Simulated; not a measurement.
# Sr4O4, a composed functional: a self-consistent calculation at fixed positions

Program: an electronic-structure code (development build), plane waves with its own PAW datasets. The cell is strained, with displaced atoms. It was generated, and needn't be a real material.

## Input

Lengths are in Å, energies in eV and positions fractional. Keys for the starting density, mixing and convergence are left out.

```yaml
crystal:
  lattice:
    - [-5.011426, -0.015616, -0.074653]
    - [0.074653, -0.028102, 5.10836]
    - [2.558656, 5.14501, 2.563404]
  atoms:
    - { symbol: Sr, position: [0.002669, 0.997298, 0.99923] }
    - { symbol: Sr, position: [0.495459, 0.506445, 0.988191] }
    - { symbol: Sr, position: [0.752715, 0.758034, 0.493771] }
    - { symbol: Sr, position: [0.240118, 0.241361, 0.497908] }
    - { symbol: O, position: [0.767256, 0.25565, 0.500474] }
    - { symbol: O, position: [0.244725, 0.755072, 0.49793] }
    - { symbol: O, position: [0.991901, 0.498171, 0.000609] }
    - { symbol: O, position: [0.504603, 0.991922, 0.993673] }
kpoints:
  mp_grid: { grid: [4, 4, 4], shift: [0.5, 0.5, 0.5] }
magnetization:
  spin_polarized: false
scf:
  occupations: { method: fermi_dirac }
  lower_state_search: "off"
hamiltonian:
  pseudopotentials: { kind: paw }
  xc: { exchange: r2scan, correlation: pbesol }
basis:
  ecutwfc: 500
```

## Result

- Free energy: -16540.7610 eV per cell, -2067.5951 eV per atom (its zero depends on the PAW datasets)
- Energy extrapolated to zero smearing: -16540.7610 eV per cell
- Valence electrons: 64
- k-points at the start of the run: 32
- Spin: not polarised

Electrons near each atom are the smooth valence density's integral over a sphere (radii in Å: Sr 1.40, O 0.95). The spheres may overlap, only waves up to 11 Å⁻¹ are summed, and the values aren't ionic charges.

| Atom | Electrons |
|---|---|
| Sr 1 | 8.16 |
| Sr 2 | 8.16 |
| Sr 3 | 8.16 |
| Sr 4 | 8.18 |
| O 5 | 5.70 |
| O 6 | 5.71 |
| O 7 | 5.70 |
| O 8 | 5.71 |

Long-wave Fourier components of the smooth valence density, as its integral over the cell times exp(-iG·r), in electrons:

| h k l | d, Å | Re | Im |
|---|---|---|---|
| 0 0 1 | 5.151 | -0.02 | 0.34 |
| 0 1 0 | 4.596 | 0.69 | 0.60 |
| 0 1 1 | 4.555 | -0.44 | 0.38 |
| 1 0 -1 | 4.517 | -1.40 | 0.90 |
| 1 0 0 | 4.494 | 1.33 | 0.12 |
| 1 -1 -1 | 3.630 | 0.02 | 0.12 |
| 1 1 0 | 3.524 | 0.01 | -1.50 |
| 1 -1 0 | 2.972 | 0.05 | 0.57 |
| 1 -1 -2 | 2.963 | 0.06 | -0.22 |
| 1 1 -1 | 2.925 | -0.10 | 0.05 |
| 1 1 1 | 2.892 | -0.15 | 0.81 |
| 0 1 -1 | 2.864 | -0.61 | 0.55 |
| 1 0 -2 | 2.841 | 1.10 | 1.10 |
| 0 1 2 | 2.835 | 0.07 | 0.22 |

This state isn't known to be the ground state.
